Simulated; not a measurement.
# As2Mn2Rb2, PBE with spin-orbit coupling: a self-consistent calculation at fixed positions

Program: an electronic-structure code (development build), plane waves with its own PAW datasets. The cell matches entry 1521904 of the Crystallography Open Database, at 1.012 times its volume per atom.

## Input

Lengths are in Å, energies in eV and positions fractional. Keys for the starting density, mixing and convergence are left out.

```yaml
crystal:
  lattice:
    - [4.417588, 0.0, 0.0]
    - [0.0, 4.417588, 0.0]
    - [0.0, 0.0, 8.096234]
  atoms:
    - { symbol: As, position: [0.0, 0.5, 0.1884] }
    - { symbol: As, position: [0.5, 0.0, 0.8116] }
    - { symbol: Mn, position: [0.0, 0.0, 0.0] }
    - { symbol: Mn, position: [0.5, 0.5, 0.0] }
    - { symbol: Rb, position: [0.0, 0.5, 0.6434] }
    - { symbol: Rb, position: [0.5, 0.0, 0.3566] }
kpoints:
  mp_grid: { grid: [4, 4, 3], shift: [0.5, 0.5, 0.5] }
magnetization:
  noncollinear: true
  spin_orbit: true
scf:
  occupations: { method: fermi_dirac }
hamiltonian:
  pseudopotentials: { kind: paw_fr }
  xc: pbe
basis:
  ecutwfc: 420
```

## Result

- Free energy: -24044.9049 eV per cell, -4007.4841 eV per atom (its zero depends on the PAW datasets)
- Energy extrapolated to zero smearing: -24044.7337 eV per cell
- Valence electrons: 78
- k-points at the start of the run: 6
- Spin: spinor wavefunctions, with every site's spin moment under 0.01 μB

Electrons near each atom are the smooth valence density's integral over a sphere (radii in Å: As 1.40, Mn 1.40, Rb 1.40). The spheres may overlap, only waves up to 11 Å⁻¹ are summed, and the values aren't ionic charges.

| Atom | Electrons |
|---|---|
| As 1 | 14.01 |
| As 2 | 14.01 |
| Mn 3 | 14.11 |
| Mn 4 | 14.11 |
| Rb 5 | 7.50 |
| Rb 6 | 7.50 |

Long-wave Fourier components of the smooth valence density, as the integral over the cell of the density times exp(-iG·r), in electrons:

| h k l | d, Å | Re | Im |
|---|---|---|---|
| 0 0 1 | 8.096 | 29.4 | 0.00 |
| 0 0 2 | 4.048 | 4.29 | 0.00 |
| 0 1 1 | 3.878 | 0.00 | 13.1 |
| 0 1 -1 | 3.878 | 0.00 | -13.1 |
| 1 0 1 | 3.878 | 0.00 | -13.1 |
| 1 0 -1 | 3.878 | 0.00 | 13.1 |
| 1 1 0 | 3.124 | -8.25 | 0.00 |
| 1 -1 0 | 3.124 | -8.25 | 0.00 |
| 0 1 2 | 2.985 | 0.00 | 21.9 |
| 0 1 -2 | 2.985 | 0.00 | -21.9 |
| 1 0 2 | 2.985 | 0.00 | -21.9 |
| 1 0 -2 | 2.985 | 0.00 | 21.9 |
| 1 1 1 | 2.914 | 18.0 | 0.00 |
| 1 1 -1 | 2.914 | 18.0 | 0.00 |

A later search on this cell and these settings reached a state 531 meV per atom lower, so the state above isn't the ground state.
